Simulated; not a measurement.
# Hg2Cl8K2, PBE with spin-orbit coupling: a self-consistent calculation at fixed positions

Program: an electronic-structure code (development build), plane waves with its own PAW datasets. The cell is a known structure type with other elements put in, then strained and with its atoms displaced. It was generated, and needn't be a real material.

## Input

Lengths are in Å, energies in eV and positions fractional. Keys for the starting density, mixing and convergence are left out.

```yaml
crystal:
  lattice:
    - [-0.219347, 6.454673, -0.088277]
    - [7.02113, -0.219347, -0.095833]
    - [3.507452, 3.215822, -7.500453]
  atoms:
    - { symbol: Hg, position: [0.376395, 0.135551, 0.739061] }
    - { symbol: Hg, position: [0.619023, 0.868983, 0.248136] }
    - { symbol: Cl, position: [0.703665, 0.358207, 0.590121] }
    - { symbol: Cl, position: [0.871874, 0.713828, 0.083343] }
    - { symbol: Cl, position: [0.205573, 0.059843, 0.571197] }
    - { symbol: Cl, position: [0.550001, 0.208255, 0.083935] }
    - { symbol: Cl, position: [0.29912, 0.627143, 0.41278] }
    - { symbol: Cl, position: [0.127189, 0.289639, 0.919133] }
    - { symbol: Cl, position: [0.776012, 0.936874, 0.433954] }
    - { symbol: Cl, position: [0.454178, 0.798143, 0.917596] }
    - { symbol: K, position: [0.868293, 0.640911, 0.743676] }
    - { symbol: K, position: [0.126232, 0.378444, 0.256059] }
kpoints:
  mp_grid: { grid: [3, 3, 3], shift: [0.5, 0.0, 0.0] }
magnetization:
  noncollinear: true
  spin_orbit: true
scf:
  occupations: { method: methfessel_paxton, width: 0.1183 }
hamiltonian:
  pseudopotentials: { kind: paw_fr }
  xc: pbe
basis:
  ecutwfc: 420
```

## Result

- Free energy: -39427.9389 eV per cell, -3285.6616 eV per atom (its zero depends on the PAW datasets)
- Energy extrapolated to zero smearing: -39427.9336 eV per cell
- Valence electrons: 114
- k-points at the start of the run: 14
- Spin: spinor wavefunctions, with every site's spin moment under 0.01 μB

Electrons near each atom are the smooth valence density's integral over a sphere (radii in Å: Hg 1.40, Cl 1.28, K 1.40). The spheres may overlap, only waves up to 11 Å⁻¹ are summed, and the values aren't ionic charges.

| Atom | Electrons |
|---|---|
| Hg 1 | 18.83 |
| Hg 2 | 18.82 |
| Cl 3 | 6.37 |
| Cl 4 | 6.17 |
| Cl 5 | 6.24 |
| Cl 6 | 6.16 |
| Cl 7 | 6.35 |
| Cl 8 | 6.14 |
| Cl 9 | 6.20 |
| Cl 10 | 6.16 |
| K 11 | 7.84 |
| K 12 | 7.84 |

Long-wave Fourier components of the smooth valence density, as its integral over the cell times exp(-iG·r), in electrons:

| h k l | d, Å | Re | Im |
|---|---|---|---|
| 0 0 1 | 7.404 | -1.91 | 0.10 |
| 0 1 1 | 6.407 | 18.6 | 1.79 |
| 0 1 0 | 6.263 | 17.1 | 0.01 |
| 1 0 1 | 5.970 | 16.3 | 1.37 |
| 1 0 0 | 5.848 | -18.8 | 0.17 |
| 1 -1 0 | 4.906 | 2.25 | 0.76 |
| 1 1 1 | 4.595 | -0.93 | -0.07 |
| 0 1 2 | 4.092 | -18.2 | -2.28 |
| 1 -1 1 | 4.092 | 41.2 | 2.45 |
| 1 -1 -1 | 4.088 | -43.2 | -0.97 |
| 0 1 -1 | 3.981 | -20.8 | 0.41 |
| 1 1 2 | 3.975 | 42.3 | 1.23 |
| 1 0 2 | 3.973 | 20.7 | 1.37 |
| 1 0 -1 | 3.866 | -16.4 | 0.33 |

A later search on this cell and these settings reached a state 2.2 meV per atom lower, so the state above isn't the ground state.
